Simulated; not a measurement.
# O6K2B2Ca, a composed functional: a self-consistent calculation at fixed positions

Program: an electronic-structure code (development build), plane waves with its own PAW datasets. The cell is a known structure type with other elements put in, then strained and with its atoms displaced. It was generated, and needn't be a real material.

## Input

Lengths are in Å, energies in eV and positions fractional. Keys for the starting density, mixing and convergence are left out.

```yaml
crystal:
  lattice:
    - [0.006387, 5.332181, -0.094333]
    - [4.664516, -2.660426, 0.05728]
    - [-1.523062, 2.764658, -5.585356]
  atoms:
    - { symbol: O, position: [0.280673, 0.369688, 0.802375] }
    - { symbol: O, position: [0.720023, 0.629768, 0.193882] }
    - { symbol: K, position: [0.204727, 0.745651, 0.328124] }
    - { symbol: K, position: [0.816392, 0.26927, 0.685536] }
    - { symbol: O, position: [0.292575, 0.755083, 0.730049] }
    - { symbol: O, position: [0.274939, 0.237829, 0.267619] }
    - { symbol: O, position: [0.703198, 0.263778, 0.285017] }
    - { symbol: O, position: [0.764086, 0.774085, 0.735105] }
    - { symbol: B, position: [0.447086, 0.642175, 0.764045] }
    - { symbol: B, position: [0.562446, 0.375944, 0.246855] }
    - { symbol: Ca, position: [0.015411, 0.00386, 0.985] }
kpoints:
  mp_grid: { grid: [4, 4, 3], shift: [0.5, 0.0, 0.5] }
magnetization:
  spin_polarized: false
scf:
  occupations: { method: fermi_dirac }
  lower_state_search: "off"
hamiltonian:
  pseudopotentials: { kind: paw }
  xc: { exchange: { slater: 0.51, rpw86: 0.49 }, correlation: pbe }
basis:
  ecutwfc: 420
```

## Result

- Free energy: -8494.1472 eV per cell, -772.1952 eV per atom (its zero depends on the PAW datasets)
- Energy extrapolated to zero smearing: -8494.0350 eV per cell
- Valence electrons: 70
- k-points at the start of the run: 24
- Spin: not polarised

Electrons near each atom are the smooth valence density's integral over a sphere (radii in Å: O 0.95, K 1.40, B 1.15, Ca 1.40). The spheres may overlap, only waves up to 11 Å⁻¹ are summed, and the values aren't ionic charges.

| Atom | Electrons |
|---|---|
| O 1 | 5.77 |
| O 2 | 5.79 |
| K 3 | 7.91 |
| K 4 | 7.92 |
| O 5 | 5.79 |
| O 6 | 5.82 |
| O 7 | 5.79 |
| O 8 | 5.75 |
| B 9 | 5.33 |
| B 10 | 6.38 |
| Ca 11 | 8.88 |

Long-wave Fourier components of the smooth valence density, as its integral over the cell times exp(-iG·r), in electrons:

| h k l | d, Å | Re | Im |
|---|---|---|---|
| 0 0 1 | 5.532 | 2.57 | 1.20 |
| 0 1 0 | 4.497 | -2.54 | -0.03 |
| 1 -1 1 | 4.489 | -0.19 | 0.22 |
| 1 0 0 | 4.425 | 3.07 | -0.88 |
| 1 0 1 | 4.103 | 4.61 | 2.40 |
| 0 1 -1 | 4.063 | 9.35 | -1.17 |
| 1 -1 0 | 3.989 | 5.24 | -1.87 |
| 1 -1 2 | 3.135 | 4.60 | 0.36 |
| 0 1 1 | 3.106 | -0.40 | 1.16 |
| 1 0 -1 | 3.042 | 3.74 | -2.70 |
| 0 0 2 | 2.766 | -25.5 | 2.37 |
| 1 0 2 | 2.741 | 19.9 | -0.53 |
| 0 1 -2 | 2.701 | 9.47 | -0.81 |
| 1 1 0 | 2.690 | 10.0 | -0.72 |

This state isn't known to be the ground state.
